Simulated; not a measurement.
# LiTe2Pd, PBE with spin-orbit coupling: a self-consistent calculation at fixed positions

Program: an electronic-structure code (development build), plane waves with its own PAW datasets. The cell is a known structure type with other elements put in, then strained and with its atoms displaced. It was generated, and needn't be a real material.

## Input

Lengths are in Å, energies in eV and positions fractional. Keys for the starting density, mixing and convergence are left out.

```yaml
crystal:
  lattice:
    - [-0.025062, 3.538712, 3.486525]
    - [3.459566, -0.010332, 3.471795]
    - [3.378856, 3.443272, 0.070378]
  atoms:
    - { symbol: Li, position: [0.006518, 0.989753, 0.00737] }
    - { symbol: Te, position: [0.22161, 0.262617, 0.270665] }
    - { symbol: Te, position: [0.767581, 0.747238, 0.738121] }
    - { symbol: Pd, position: [0.49518, 0.489057, 0.50598], spin: 1, spin_axis: [0.70032, 0.71368, 0.01459] }
kpoints:
  mp_grid: { grid: [5, 5, 5], shift: [0.5, 0.0, 0.5] }
magnetization:
  noncollinear: true
  spin_orbit: true
scf:
  occupations: { method: fermi_dirac }
hamiltonian:
  pseudopotentials: { kind: paw_fr }
  xc: pbe
basis:
  ecutwfc: 420
```

## Result

- Free energy: -21145.9172 eV per cell, -5286.4793 eV per atom (its zero depends on the PAW datasets)
- Energy extrapolated to zero smearing: -21145.8693 eV per cell
- Valence electrons: 53
- k-points at the start of the run: 125
- Spin: spinor wavefunctions, with every site's spin moment under 0.01 μB

Electrons near each atom are the smooth valence density's integral over a sphere (radii in Å: Li 1.40, Te 1.40, Pd 1.40). The spheres may overlap, only waves up to 11 Å⁻¹ are summed, and the values aren't ionic charges.

| Atom | Electrons |
|---|---|
| Li 1 | 2.66 |
| Te 2 | 14.05 |
| Te 3 | 14.05 |
| Pd 4 | 17.15 |

Long-wave Fourier components of the smooth valence density, as its integral over the cell times exp(-iG·r), in electrons:

| h k l | d, Å | Re | Im |
|---|---|---|---|
| 1 0 0 | 4.042 | -8.56 | -0.41 |
| 0 1 0 | 4.021 | -13.0 | -0.78 |
| 1 1 1 | 4.005 | -11.7 | -0.91 |
| 0 0 1 | 3.897 | -14.0 | 0.48 |
| 1 0 1 | 3.494 | -6.16 | -0.41 |
| 1 1 0 | 3.443 | -6.06 | 1.26 |
| 0 1 1 | 3.430 | -5.81 | 1.65 |
| 1 -1 0 | 2.486 | 26.7 | 0.43 |
| 2 1 1 | 2.483 | 26.8 | 0.94 |
| 1 2 1 | 2.451 | 26.5 | 0.49 |
| 0 1 -1 | 2.422 | 26.1 | 1.15 |
| 1 1 2 | 2.411 | 26.0 | -0.66 |
| 1 0 -1 | 2.410 | 25.6 | 1.55 |
| 2 0 1 | 2.130 | -9.00 | -0.48 |

This state isn't known to be the ground state.
